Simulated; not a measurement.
# Bi2Au2Sc2, a composed functional: a self-consistent calculation at fixed positions

Program: an electronic-structure code (development build), plane waves with its own PAW datasets. The cell is a known structure type with other elements put in, at an estimated volume. It was generated, and needn't be a real material.

## Input

Lengths are in Å, energies in eV and positions fractional. Keys for the starting density, mixing and convergence are left out.

```yaml
crystal:
  lattice:
    - [4.581434, 0.0, 0.0]
    - [-2.290717, 3.967642, 0.0]
    - [0.0, 0.0, 7.645744]
  atoms:
    - { symbol: Bi, position: [0.3333, 0.6667, 0.25] }
    - { symbol: Bi, position: [0.6666, 0.3333, 0.75] }
    - { symbol: Au, position: [0.3333, 0.6667, 0.75] }
    - { symbol: Au, position: [0.6666, 0.3333, 0.25] }
    - { symbol: Sc, position: [0.0, 0.0, 0.0] }
    - { symbol: Sc, position: [0.0, 0.0, 0.5] }
kpoints:
  mp_grid: { grid: [3, 3, 1], shift: [0, 0, 0] }
magnetization:
  spin_polarized: false
scf:
  occupations: { method: cold, width: 0.1851 }
hamiltonian:
  pseudopotentials: { kind: paw }
  xc:
    exchange: hjs_pbesol
    correlation: pbesol
    exx: { coeff: 0.161, omega: 0.227 }
basis:
  ecutwfc: 420
```

## Result

The hybrid ran on the mesh above. Its free energy and density were then corrected to a 5×5×3 mesh, by adding the change that a PBEsol run showed between the two meshes.

- Free energy: -54838.7511 eV per cell, -9139.7918 eV per atom (its zero depends on the PAW datasets)
- Valence electrons: 90
- k-points at the start of the run: 4
- Spin: not polarised

Electrons near each atom are the smooth valence density's integral over a sphere (radii in Å: Bi 1.40, Au 1.40, Sc 1.40). The spheres may overlap, only waves up to 11 Å⁻¹ are summed, and the values aren't ionic charges.

| Atom | Electrons |
|---|---|
| Bi 1 | 13.10 |
| Bi 2 | 13.10 |
| Au 3 | 18.05 |
| Au 4 | 18.05 |
| Sc 5 | 9.29 |
| Sc 6 | 9.29 |

Long-wave Fourier components of the smooth valence density, as its integral over the cell times exp(-iG·r), in electrons:

| h k l | d, Å | Re | Im |
|---|---|---|---|
| 0 1 0 | 3.968 | -9.20 | 0.00 |
| 1 0 0 | 3.968 | -9.20 | -0.01 |
| 1 -1 0 | 3.968 | -9.20 | -0.01 |
| 0 0 2 | 3.823 | -32.7 | 0.00 |
| 0 1 1 | 3.522 | -7.03 | 0.00 |
| 0 1 -1 | 3.522 | 7.03 | 0.00 |
| 1 0 1 | 3.522 | 7.02 | 0.00 |
| 1 0 -1 | 3.522 | -7.02 | 0.00 |
| 1 -1 1 | 3.522 | -7.02 | 0.00 |
| 1 -1 -1 | 3.522 | 7.02 | 0.00 |
| 0 1 2 | 2.753 | 29.3 | 0.00 |
| 0 1 -2 | 2.753 | 29.3 | 0.00 |
| 1 0 2 | 2.753 | 29.4 | 0.01 |
| 1 0 -2 | 2.753 | 29.4 | 0.01 |

This state isn't known to be the ground state.
